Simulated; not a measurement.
# OSH2, r2SCAN: a self-consistent calculation at fixed positions

Program: an electronic-structure code (development build), plane waves with its own PAW datasets. The system is an isolated atom, molecule or cluster in a periodic box.

## Input

Lengths are in Å, energies in eV and positions fractional. Keys for the starting density, mixing and convergence are left out.

```yaml
crystal:
  lattice:
    - [8.754217, 0.0, 0.0]
    - [0.0, 9.086692, 0.0]
    - [0.0, 0.0, 9.061446]
  atoms:
    - { symbol: O, position: [0.571462521, 0.397677405, 0.511467846] }
    - { symbol: S, position: [0.453944227, 0.500150889, 0.39878538] }
    - { symbol: H, position: [0.587219244, 0.455786106, 0.60121462] }
    - { symbol: H, position: [0.412780756, 0.602322595, 0.502424228] }
kpoints:
  mp_grid: { grid: [1, 1, 1], shift: [0.0, 0.0, 0.0] }
magnetization:
  spin_polarized: true
scf:
  occupations: { method: gaussian, width: 0.017 }
hamiltonian:
  pseudopotentials: { kind: paw }
  xc: r2scan
total_charge: -1
basis:
  ecutwfc: 500
```

## Result

- Free energy: -1506.2054 eV per cell, -376.5514 eV per atom (its zero depends on the PAW datasets)
- Energy extrapolated to zero smearing: -1506.2054 eV per cell
- Valence electrons: 15
- k-points at the start of the run: 1
- Spin: collinear
- Total spin moment of the cell: about -1.0 μB

Electrons near each atom are the smooth valence density's integral over a sphere (radii in Å: O 0.95, S 1.32, H 0.66). The spheres may overlap, only waves up to 11 Å⁻¹ are summed, and the values aren't ionic charges. The spin moments are the program's own, from other spheres that don't overlap.

| Atom | Electrons | Spin moment, μB |
|---|---|---|
| O 1 | 5.86 | -0.02 |
| S 2 | 5.73 | -0.02 |
| H 3 | 1.02 | -0.01 |
| H 4 | 0.75 | -0.01 |

Long-wave Fourier components of the smooth valence density, as its integral over the cell times exp(-iG·r), in electrons:

| h k l | d, Å | Re | Im |
|---|---|---|---|
| 0 1 0 | 9.087 | -12.0 | -3.29 |
| 0 0 1 | 9.061 | -12.1 | -2.25 |
| 1 0 0 | 8.754 | -12.3 | 1.06 |
| 0 1 1 | 6.416 | 10.3 | 5.37 |
| 0 1 -1 | 6.416 | 9.60 | 0.93 |
| 1 1 0 | 6.304 | 12.0 | 2.22 |
| 1 -1 0 | 6.304 | 8.35 | -3.41 |
| 1 0 1 | 6.296 | 9.03 | 0.85 |
| 1 0 -1 | 6.296 | 11.5 | -3.28 |
| 1 1 1 | 5.175 | -9.44 | -3.66 |
| 1 1 -1 | 5.175 | -11.0 | -0.15 |
| 1 -1 1 | 5.175 | -5.26 | 1.31 |
| 1 -1 -1 | 5.175 | -8.17 | 5.68 |
| 0 2 0 | 4.543 | 6.40 | 4.71 |

This state isn't known to be the ground state.
